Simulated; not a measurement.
# Pt2Y, PBEsol with spin-orbit coupling: a self-consistent calculation at fixed positions

Program: an electronic-structure code (development build), plane waves with its own PAW datasets. The cell is a crystal's, with a point defect. It was generated, and needn't be a real material.

## Input

Lengths are in Å, energies in eV and positions fractional. Keys for the starting density, mixing and convergence are left out.

```yaml
crystal:
  lattice:
    - [4.067489, 0.004929, -0.003368]
    - [0.004929, 4.055335, -0.010006]
    - [-0.003368, -0.010006, 4.047796]
  atoms:
    - { symbol: Pt, position: [0.9864, 0.498068, 0.527984] }
    - { symbol: Pt, position: [0.511905, 0.46696, 0.000753] }
    - { symbol: "Y", position: [0.025171, 0.013218, 0.955091] }
kpoints:
  mp_grid: { grid: [5, 5, 5], shift: [0.0, 0.5, 0.0] }
magnetization:
  noncollinear: true
  spin_orbit: true
scf:
  occupations: { method: fermi_dirac }
hamiltonian:
  pseudopotentials: { kind: paw_fr }
  xc: pbesol
basis:
  ecutwfc: 420
```

## Result

- Free energy: -28632.9893 eV per cell, -9544.3298 eV per atom (its zero depends on the PAW datasets)
- Energy extrapolated to zero smearing: -28632.9700 eV per cell
- Valence electrons: 47
- k-points at the start of the run: 63
- Spin: spinor wavefunctions, with every site's spin moment under 0.01 μB

Electrons near each atom are the smooth valence density's integral over a sphere (radii in Å: Pt 1.40, Y 1.40). The spheres may overlap, only waves up to 11 Å⁻¹ are summed, and the values aren't ionic charges.

| Atom | Electrons |
|---|---|
| Pt 1 | 16.99 |
| Pt 2 | 16.96 |
| Y 3 | 9.08 |

Long-wave Fourier components of the smooth valence density, as its integral over the cell times exp(-iG·r), in electrons:

| h k l | d, Å | Re | Im |
|---|---|---|---|
| 1 0 0 | 4.067 | 6.85 | 1.05 |
| 0 1 0 | 4.055 | -19.8 | -3.58 |
| 0 0 1 | 4.048 | 6.87 | 4.29 |
| 1 1 0 | 2.875 | 4.74 | -0.81 |
| 0 1 -1 | 2.872 | 4.66 | -2.03 |
| 1 0 -1 | 2.872 | -15.8 | -4.15 |
| 1 -1 0 | 2.868 | 4.51 | -4.01 |
| 1 0 1 | 2.867 | -15.6 | 2.43 |
| 0 1 1 | 2.858 | 4.88 | -2.86 |
| 1 1 -1 | 2.349 | 19.2 | 1.46 |
| 1 -1 1 | 2.343 | 19.6 | -2.40 |
| 1 1 1 | 2.339 | 19.9 | 0.58 |
| 1 -1 -1 | 2.338 | 19.2 | -1.57 |
| 2 0 0 | 2.034 | 15.8 | -0.79 |

This state isn't known to be the ground state.
